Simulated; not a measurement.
# Sr4Cu2O6, r2SCAN: a self-consistent calculation at fixed positions

Program: an electronic-structure code (development build), plane waves with its own PAW datasets. The cell matches entry 2002247 of the Crystallography Open Database, at 1.040 times its volume per atom.

## Input

Lengths are in Å, energies in eV and positions fractional. Keys for the starting density, mixing and convergence are left out.

```yaml
crystal:
  lattice:
    - [0.0, 0.0, 3.53071334]
    - [-12.85443067, 3.96331437, 0.0]
    - [6.42721533, 1.98165719, -1.76535667]
  atoms:
    - { symbol: Sr, position: [0.4262, 0.0738, 0.8524] }
    - { symbol: Sr, position: [0.9262, 0.5738, 0.8524] }
    - { symbol: Sr, position: [0.0738, 0.4262, 0.1476] }
    - { symbol: Sr, position: [0.5738, 0.9262, 0.1476] }
    - { symbol: Cu, position: [0.25, 0.25, 0.5] }
    - { symbol: Cu, position: [0.75, 0.75, 0.5] }
    - { symbol: O, position: [0.327, 0.173, 0.654] }
    - { symbol: O, position: [0.827, 0.673, 0.654] }
    - { symbol: O, position: [0.173, 0.327, 0.346] }
    - { symbol: O, position: [0.673, 0.827, 0.346] }
    - { symbol: O, position: [0.0, 0.0, 0.0] }
    - { symbol: O, position: [0.5, 0.5, 0.0] }
kpoints:
  mp_grid: { grid: [6, 3, 5], shift: [0.0, 0.5, 0.5] }
magnetization:
  spin_polarized: true
scf:
  occupations: { method: methfessel_paxton, width: 0.0476 }
hamiltonian:
  pseudopotentials: { kind: paw }
  xc: r2scan
basis:
  ecutwfc: 500
```

## Result

- Free energy: -30906.5784 eV per cell, -2575.5482 eV per atom (its zero depends on the PAW datasets)
- Energy extrapolated to zero smearing: -30906.5784 eV per cell
- Valence electrons: 114
- k-points at the start of the run: 46 (the crystal's symmetry wasn't imposed)
- Spin: collinear
- Total spin moment of the cell: about 0.0 μB

Electrons near each atom are the smooth valence density's integral over a sphere (radii in Å: Sr 1.40, Cu 1.40, O 0.95). The spheres may overlap, only waves up to 11 Å⁻¹ are summed, and the values aren't ionic charges. The spin moments are the program's own, from other spheres that don't overlap.

| Atom | Electrons | Spin moment, μB |
|---|---|---|
| Sr 1 | 8.09 | 0.00 |
| Sr 2 | 8.09 | 0.00 |
| Sr 3 | 8.09 | 0.00 |
| Sr 4 | 8.09 | 0.00 |
| Cu 5 | 18.93 | -0.46 |
| Cu 6 | 18.93 | 0.46 |
| O 7 | 5.65 | -0.07 |
| O 8 | 5.65 | 0.07 |
| O 9 | 5.65 | -0.07 |
| O 10 | 5.65 | 0.07 |
| O 11 | 5.69 | 0.00 |
| O 12 | 5.69 | 0.00 |

Long-wave Fourier components of the smooth valence density, as its integral over the cell times exp(-iG·r), in electrons:

| h k l | d, Å | Re | Im |
|---|---|---|---|
| 0 2 -1 | 6.427 | 29.5 | 0.00 |
| 0 2 0 | 3.787 | -18.7 | 0.00 |
| 0 0 1 | 3.787 | -18.7 | 0.00 |
| 1 1 -1 | 3.405 | 38.6 | 0.00 |
| 1 -1 0 | 3.405 | 38.6 | 0.00 |
| 0 4 -2 | 3.214 | 7.74 | 0.00 |
| 0 4 -1 | 2.909 | -18.9 | 0.00 |
| 0 2 -2 | 2.909 | -18.9 | 0.00 |
| 1 3 -2 | 2.725 | 35.0 | 0.00 |
| 1 -3 1 | 2.725 | 35.0 | 0.00 |
| 1 1 0 | 2.636 | -51.3 | 0.00 |
| 1 -1 -1 | 2.636 | -51.3 | 0.00 |
| 1 3 -1 | 2.439 | -8.83 | 0.00 |
| 1 -3 0 | 2.439 | -8.83 | 0.00 |

This state isn't known to be the ground state.
